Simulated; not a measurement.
# LuNi5, a composed functional: a self-consistent calculation at fixed positions

Program: an electronic-structure code (development build), plane waves with its own PAW datasets. The cell is strained, with displaced atoms. It was generated, and needn't be a real material.

## Input

Lengths are in Å, energies in eV and positions fractional. Keys for the starting density, mixing and convergence are left out.

```yaml
crystal:
  lattice:
    - [4.691066, 0.021747, 0.10113]
    - [-2.3267, 4.162163, -0.06719]
    - [0.083034, -0.015762, 3.90951]
  atoms:
    - { symbol: Lu, position: [0.985882, 0.956761, 0.96088] }
    - { symbol: Ni, position: [0.47415, 0.956445, 0.458855] }
    - { symbol: Ni, position: [0.474525, 0.470536, 0.529443] }
    - { symbol: Ni, position: [0.998845, 0.497123, 0.553927] }
    - { symbol: Ni, position: [0.305916, 0.631142, 0.03894] }
    - { symbol: Ni, position: [0.679562, 0.363871, 0.040328] }
kpoints:
  mp_grid: { grid: [5, 4, 5], shift: [0.0, 0.5, 0.0] }
magnetization:
  spin_polarized: false
scf:
  occupations: { method: gaussian, width: 0.0114 }
  lower_state_search: "off"
hamiltonian:
  pseudopotentials: { kind: paw }
  xc: { exchange: { rpbe: 0.39, pbe: 0.61 }, correlation: lyp }
basis:
  ecutwfc: 420
```

## Result

- Free energy: -43936.8633 eV per cell, -7322.8105 eV per atom (its zero depends on the PAW datasets)
- Energy extrapolated to zero smearing: -43936.8628 eV per cell
- Valence electrons: 115
- k-points at the start of the run: 50
- Spin: not polarised

Electrons near each atom are the smooth valence density's integral over a sphere (radii in Å: Lu 1.40, Ni 1.38). The spheres may overlap, only waves up to 11 Å⁻¹ are summed, and the values aren't ionic charges.

| Atom | Electrons |
|---|---|
| Lu 1 | 23.07 |
| Ni 2 | 18.10 |
| Ni 3 | 18.13 |
| Ni 4 | 18.20 |
| Ni 5 | 18.26 |
| Ni 6 | 18.11 |

Long-wave Fourier components of the smooth valence density, as its integral over the cell times exp(-iG·r), in electrons:

| h k l | d, Å | Re | Im |
|---|---|---|---|
| 0 1 0 | 4.173 | -17.0 | 6.15 |
| 1 0 0 | 4.104 | -6.95 | -3.60 |
| 1 -1 0 | 4.071 | -8.81 | -2.56 |
| 0 0 1 | 3.907 | 4.63 | 1.27 |
| 1 -1 1 | 2.879 | 18.2 | 3.73 |
| 1 0 1 | 2.878 | 18.8 | 17.1 |
| 0 1 -1 | 2.864 | 11.2 | 5.08 |
| 0 1 1 | 2.840 | 11.5 | 1.44 |
| 1 0 -1 | 2.784 | 19.5 | -6.82 |
| 1 -1 -1 | 2.762 | 15.8 | -12.5 |
| 1 1 0 | 2.402 | 24.8 | 5.24 |
| 1 -2 0 | 2.382 | 25.1 | 0.58 |
| 2 -1 0 | 2.344 | 26.2 | -0.52 |
| 0 2 0 | 2.086 | 38.9 | 16.6 |

This state isn't known to be the ground state.
